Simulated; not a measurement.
# Ga6Co6Mg, PBE: a self-consistent calculation at fixed positions

Program: an electronic-structure code (development build), plane waves with its own PAW datasets. The cell is a known structure type with other elements put in, then strained and with its atoms displaced. It was generated, and needn't be a real material.

## Input

Lengths are in Å, energies in eV and positions fractional. Keys for the starting density, mixing and convergence are left out.

```yaml
crystal:
  lattice:
    - [5.256669, -0.047122, 0.015746]
    - [-2.669143, 4.553738, 0.016067]
    - [0.024049, 0.042219, 7.906876]
  atoms:
    - { symbol: Ga, position: [0.349163, 0.642434, 0.002991] }
    - { symbol: Ga, position: [0.633881, 0.272603, 0.990147] }
    - { symbol: Co, position: [0.002637, 0.528114, 0.250391] }
    - { symbol: Co, position: [0.473279, 0.024381, 0.293992] }
    - { symbol: Co, position: [0.522855, 0.505496, 0.234244] }
    - { symbol: Co, position: [0.484808, 0.01627, 0.741986] }
    - { symbol: Co, position: [0.076067, 0.512946, 0.76512] }
    - { symbol: Co, position: [0.459989, 0.476313, 0.711713] }
    - { symbol: Ga, position: [0.998317, 0.922187, 0.353047] }
    - { symbol: Ga, position: [0.017136, 0.983197, 0.701523] }
    - { symbol: Mg, position: [0.996076, 0.990625, 0.988544] }
    - { symbol: Ga, position: [0.336532, 0.654745, 0.498634] }
    - { symbol: Ga, position: [0.638558, 0.324519, 0.497192] }
kpoints:
  mp_grid: { grid: [4, 4, 3], shift: [0.0, 0.5, 0.0] }
magnetization:
  spin_polarized: false
scf:
  occupations: { method: fermi_dirac }
  lower_state_search: "off"
hamiltonian:
  pseudopotentials: { kind: paw }
  xc: pbe
basis:
  ecutwfc: 420
```

## Result

- Free energy: -55377.4866 eV per cell, -4259.8067 eV per atom (its zero depends on the PAW datasets)
- Energy extrapolated to zero smearing: -55377.2396 eV per cell
- Valence electrons: 190
- k-points at the start of the run: 24
- Spin: not polarised

Electrons near each atom are the smooth valence density's integral over a sphere (radii in Å: Ga 1.40, Co 1.39, Mg 1.40). The spheres may overlap, only waves up to 11 Å⁻¹ are summed, and the values aren't ionic charges.

| Atom | Electrons |
|---|---|
| Ga 1 | 12.32 |
| Ga 2 | 12.19 |
| Co 3 | 16.81 |
| Co 4 | 17.02 |
| Co 5 | 16.81 |
| Co 6 | 16.88 |
| Co 7 | 16.94 |
| Co 8 | 17.15 |
| Ga 9 | 12.16 |
| Ga 10 | 12.17 |
| Mg 11 | 8.99 |
| Ga 12 | 12.47 |
| Ga 13 | 12.56 |

Long-wave Fourier components of the smooth valence density, as its integral over the cell times exp(-iG·r), in electrons:

| h k l | d, Å | Re | Im |
|---|---|---|---|
| 0 0 1 | 7.906 | -7.76 | 2.90 |
| 1 -1 0 | 4.582 | -17.6 | -9.90 |
| 0 1 0 | 4.529 | -20.1 | 2.07 |
| 1 0 0 | 4.511 | -26.6 | -15.1 |
| 1 -1 -1 | 3.965 | 12.8 | 4.45 |
| 1 -1 1 | 3.964 | -13.9 | 9.18 |
| 0 0 2 | 3.953 | -43.1 | 6.05 |
| 0 1 1 | 3.949 | 4.68 | 1.37 |
| 1 0 1 | 3.936 | 16.7 | 2.15 |
| 0 1 -1 | 3.912 | -8.81 | -7.12 |
| 1 0 -1 | 3.900 | -6.04 | 1.52 |
| 0 1 2 | 2.994 | 4.11 | 11.6 |
| 1 -1 -2 | 2.993 | -0.70 | 20.4 |
| 1 -1 2 | 2.993 | 10.5 | -5.29 |

This state isn't known to be the ground state.
